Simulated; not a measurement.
# F8Cd2Mo2, a composed functional: a self-consistent calculation at fixed positions

Program: an electronic-structure code (development build), plane waves with its own PAW datasets. The cell is a known structure type with other elements put in, then strained and with its atoms displaced. It was generated, and needn't be a real material.

## Input

Lengths are in Å, energies in eV and positions fractional. Keys for the starting density, mixing and convergence are left out.

```yaml
crystal:
  lattice:
    - [0.022119, 5.481019, -0.023691]
    - [5.401735, 0.022119, -0.046194]
    - [2.761919, 2.777207, -5.874341]
  atoms:
    - { symbol: F, position: [0.241807, 0.37123, 0.804973] }
    - { symbol: F, position: [0.083265, 0.211976, 0.332181] }
    - { symbol: F, position: [0.96788, 0.868127, 0.806328] }
    - { symbol: F, position: [0.600893, 0.50817, 0.294285] }
    - { symbol: F, position: [0.507922, 0.882921, 0.715157] }
    - { symbol: F, position: [0.63676, 0.050752, 0.18597] }
    - { symbol: F, position: [0.797901, 0.393859, 0.68818] }
    - { symbol: F, position: [0.162971, 0.760027, 0.177665] }
    - { symbol: Cd, position: [0.498286, 0.492752, 0.998427] }
    - { symbol: Cd, position: [0.276708, 0.767386, 0.482843] }
    - { symbol: Mo, position: [0.993614, 0.000997, 0.997927] }
    - { symbol: Mo, position: [0.773239, 0.236387, 0.516005] }
kpoints:
  mp_grid: { grid: [4, 4, 3], shift: [0.0, 0.5, 0.5] }
magnetization:
  spin_polarized: false
scf:
  occupations: { method: fermi_dirac }
  lower_state_search: "off"
hamiltonian:
  pseudopotentials: { kind: paw }
  xc: { exchange: pbe, correlation: lda }
basis:
  ecutwfc: 420
```

## Result

- Free energy: -33159.9613 eV per cell, -2763.3301 eV per atom (its zero depends on the PAW datasets)
- Energy extrapolated to zero smearing: -33159.7659 eV per cell
- Valence electrons: 124
- k-points at the start of the run: 24
- Spin: not polarised

Electrons near each atom are the smooth valence density's integral over a sphere (radii in Å: F 0.96, Cd 1.40, Mo 1.40). The spheres may overlap, only waves up to 11 Å⁻¹ are summed, and the values aren't ionic charges.

| Atom | Electrons |
|---|---|
| F 1 | 6.73 |
| F 2 | 6.88 |
| F 3 | 6.81 |
| F 4 | 6.69 |
| F 5 | 6.75 |
| F 6 | 6.76 |
| F 7 | 6.83 |
| F 8 | 6.75 |
| Cd 9 | 18.58 |
| Cd 10 | 18.61 |
| Mo 11 | 13.17 |
| Mo 12 | 13.64 |

Long-wave Fourier components of the smooth valence density, as its integral over the cell times exp(-iG·r), in electrons:

| h k l | d, Å | Re | Im |
|---|---|---|---|
| 0 0 1 | 5.839 | 1.15 | 0.43 |
| 1 0 1 | 4.978 | -6.91 | 5.33 |
| 1 0 0 | 4.945 | -5.83 | -4.47 |
| 0 1 1 | 4.934 | -3.25 | -2.57 |
| 0 1 0 | 4.870 | -2.19 | 4.22 |
| 1 1 1 | 3.862 | 0.32 | 9.24 |
| 1 -1 0 | 3.832 | -0.87 | 5.25 |
| 1 1 2 | 3.249 | 45.4 | -2.24 |
| 1 -1 -1 | 3.212 | 44.1 | -5.01 |
| 1 1 0 | 3.195 | 45.6 | -4.69 |
| 1 -1 1 | 3.195 | 40.7 | -2.19 |
| 1 0 2 | 3.187 | 5.90 | -1.14 |
| 0 1 2 | 3.184 | -1.73 | -0.36 |
| 1 0 -1 | 3.161 | -0.52 | -0.51 |

This state isn't known to be the ground state.
